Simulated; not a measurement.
# Nd2O2Cl2, PBE +U: a self-consistent calculation at fixed positions

Program: an electronic-structure code (development build), plane waves with its own PAW datasets. The cell is a known structure type with other elements put in, then strained and with its atoms displaced. It was generated, and needn't be a real material.

## Input

Lengths are in Å, energies in eV and positions fractional. Keys for the starting density, mixing and convergence are left out.

```yaml
crystal:
  lattice:
    - [4.037076, -0.004895, 0.003354]
    - [-0.004895, 4.046033, 0.01931]
    - [0.005639, 0.032461, 6.796337]
  atoms:
    - { symbol: Nd, position: [0.00027, 0.502787, 0.183703], spin: 3.0 }
    - { symbol: Nd, position: [0.469191, 0.961531, 0.820862], spin: -3.0 }
    - { symbol: O, position: [0.984126, 0.053995, 0.969167] }
    - { symbol: O, position: [0.45576, 0.579674, 0.035203] }
    - { symbol: Cl, position: [0.997035, 0.500144, 0.660586] }
    - { symbol: Cl, position: [0.452492, 0.987667, 0.364084] }
kpoints:
  mp_grid: { grid: [5, 5, 3], shift: [0.5, 0.0, 0.0] }
magnetization:
  spin_polarized: true
scf:
  occupations: { method: fermi_dirac }
hamiltonian:
  pseudopotentials: { kind: paw }
  xc: pbe
  hubbard:
    projectors: all-electron-ortho-atomic
    sites:
      - { species: Nd, l: f, u_eff: 2.17 }
      - { species: O, l: p, u_eff: 3.24 }
    double_counting: amf
basis:
  ecutwfc: 420
```

## Result

- Free energy: -17971.2336 eV per cell, -2995.2056 eV per atom (its zero depends on the PAW datasets)
- Energy extrapolated to zero smearing: -17971.2335 eV per cell
- Valence electrons: 54
- k-points at the start of the run: 38
- Spin: collinear
- Total spin moment of the cell: about 0.0 μB

Electrons near each atom are the smooth valence density's integral over a sphere (radii in Å: Nd 1.40, O 0.95, Cl 1.28). The spheres may overlap, only waves up to 11 Å⁻¹ are summed, and the values aren't ionic charges. The spin moments are the program's own, from other spheres that don't overlap.

| Atom | Electrons | Spin moment, μB |
|---|---|---|
| Nd 1 | 11.57 | 2.77 |
| Nd 2 | 11.66 | -2.76 |
| O 3 | 5.70 | 0.00 |
| O 4 | 5.77 | 0.00 |
| Cl 5 | 6.27 | 0.00 |
| Cl 6 | 6.26 | 0.00 |

Long-wave Fourier components of the smooth valence density, as its integral over the cell times exp(-iG·r), in electrons:

| h k l | d, Å | Re | Im |
|---|---|---|---|
| 0 0 1 | 6.796 | 13.7 | 0.30 |
| 0 1 0 | 4.046 | 0.13 | 3.44 |
| 1 0 0 | 4.037 | 0.57 | -3.99 |
| 0 1 1 | 3.491 | -0.52 | 10.3 |
| 1 0 1 | 3.473 | 0.39 | -5.92 |
| 1 0 -1 | 3.468 | 0.54 | 4.51 |
| 0 1 -1 | 3.462 | 0.41 | -7.54 |
| 0 0 2 | 3.398 | -3.15 | 0.39 |
| 1 -1 0 | 2.861 | -11.8 | 4.38 |
| 1 1 0 | 2.854 | -9.51 | -5.76 |
| 1 -1 -1 | 2.642 | 5.83 | 5.33 |
| 1 1 1 | 2.639 | 8.27 | -2.13 |
| 1 -1 1 | 2.632 | 4.91 | 4.94 |
| 1 1 -1 | 2.624 | 5.41 | -2.09 |

This state isn't known to be the ground state. An open f shell has many self-consistent states, and a run often ends in a higher one.
